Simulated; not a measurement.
# H4Cl4O6Ni2, PBE: a self-consistent calculation at fixed positions

Program: an electronic-structure code (development build), plane waves with its own PAW datasets. The cell is a known structure type with other elements put in, at an estimated volume. It was generated, and needn't be a real material.

## Input

Lengths are in Å, energies in eV and positions fractional. Keys for the starting density, mixing and convergence are left out.

```yaml
crystal:
  lattice:
    - [9.11047339, 0.0, 0.0]
    - [0.0, 3.83962568, 0.0]
    - [0.0, 0.0, 6.82347806]
  symmetry: { detect: false, time_reversal: true }
  atoms:
    - { symbol: H, position: [0.117324, 0.215257, 0.041424] }
    - { symbol: H, position: [0.382676, 0.784743, 0.541424] }
    - { symbol: H, position: [0.882676, 0.215257, 0.041424] }
    - { symbol: H, position: [0.617324, 0.784743, 0.541424] }
    - { symbol: Cl, position: [0.2487, 0.2325, 0.1954] }
    - { symbol: Cl, position: [0.2513, 0.7675, 0.6954] }
    - { symbol: Cl, position: [0.7513, 0.2325, 0.1954] }
    - { symbol: Cl, position: [0.7487, 0.7675, 0.6954] }
    - { symbol: O, position: [0.0, 0.748, 0.213] }
    - { symbol: O, position: [0.5, 0.252, 0.713] }
    - { symbol: O, position: [0.0, 0.274, 0.49] }
    - { symbol: O, position: [0.5, 0.726, 0.99] }
    - { symbol: O, position: [0.0, 0.256, 0.919] }
    - { symbol: O, position: [0.5, 0.744, 0.419] }
    - { symbol: Ni, position: [0.0, 0.3215, 0.25], spin: 2.0 }
    - { symbol: Ni, position: [0.5, 0.6785, 0.75], spin: 2.0 }
kpoints:
  mp_grid: { grid: [2, 5, 3], shift: [0.5, 0.0, 0.5] }
magnetization:
  spin_polarized: true
scf:
  occupations: { method: fermi_dirac }
  lower_state_search: standard
hamiltonian:
  pseudopotentials: { kind: paw }
  xc: pbe
total_charge: -1
basis:
  ecutwfc: 420
```

## Result

- Free energy: -19446.4541 eV per cell, -1215.4034 eV per atom (its zero depends on the PAW datasets)
- Energy extrapolated to zero smearing: -19446.2719 eV per cell
- Valence electrons: 105
- k-points at the start of the run: 15
- Spin: collinear
- Total spin moment of the cell: about 0.0 μB

Electrons near each atom are the smooth valence density's integral over a sphere (radii in Å: H 0.66, Cl 1.28, O 0.95, Ni 1.38). The spheres may overlap, only waves up to 11 Å⁻¹ are summed, and the values aren't ionic charges. The spin moments are the program's own, from other spheres that don't overlap.

| Atom | Electrons | Spin moment, μB |
|---|---|---|
| H 1 | 0.65 | 0.00 |
| H 2 | 0.65 | 0.00 |
| H 3 | 0.65 | 0.00 |
| H 4 | 0.65 | 0.00 |
| Cl 5 | 6.23 | 0.06 |
| Cl 6 | 6.23 | -0.06 |
| Cl 7 | 6.23 | 0.06 |
| Cl 8 | 6.23 | -0.06 |
| O 9 | 5.54 | 0.56 |
| O 10 | 5.54 | -0.56 |
| O 11 | 5.45 | 0.70 |
| O 12 | 5.45 | -0.70 |
| O 13 | 5.47 | 0.17 |
| O 14 | 5.47 | -0.17 |
| Ni 15 | 19.20 | 0.89 |
| Ni 16 | 19.20 | -0.89 |

Long-wave Fourier components of the smooth valence density, as its integral over the cell times exp(-iG·r), in electrons:

| h k l | d, Å | Re | Im |
|---|---|---|---|
| 1 0 1 | 5.462 | 3.63 | -38.9 |
| 1 0 -1 | 5.462 | 3.63 | 38.9 |
| 2 0 0 | 4.555 | 42.1 | 0.00 |
| 0 1 0 | 3.840 | -12.3 | 0.00 |
| 1 1 0 | 3.538 | 0.00 | -37.1 |
| 1 -1 0 | 3.538 | 0.00 | 37.1 |
| 0 0 2 | 3.412 | -32.9 | -6.47 |
| 0 1 1 | 3.346 | -27.5 | -4.45 |
| 0 1 -1 | 3.346 | 27.5 | -4.45 |
| 1 1 1 | 3.141 | 1.37 | 11.8 |
| 1 1 -1 | 3.141 | 1.37 | -11.7 |
| 1 -1 1 | 3.141 | 1.37 | 11.7 |
| 1 -1 -1 | 3.141 | 1.37 | -11.8 |
| 2 1 0 | 2.936 | -14.7 | 0.00 |

This state isn't known to be the ground state.
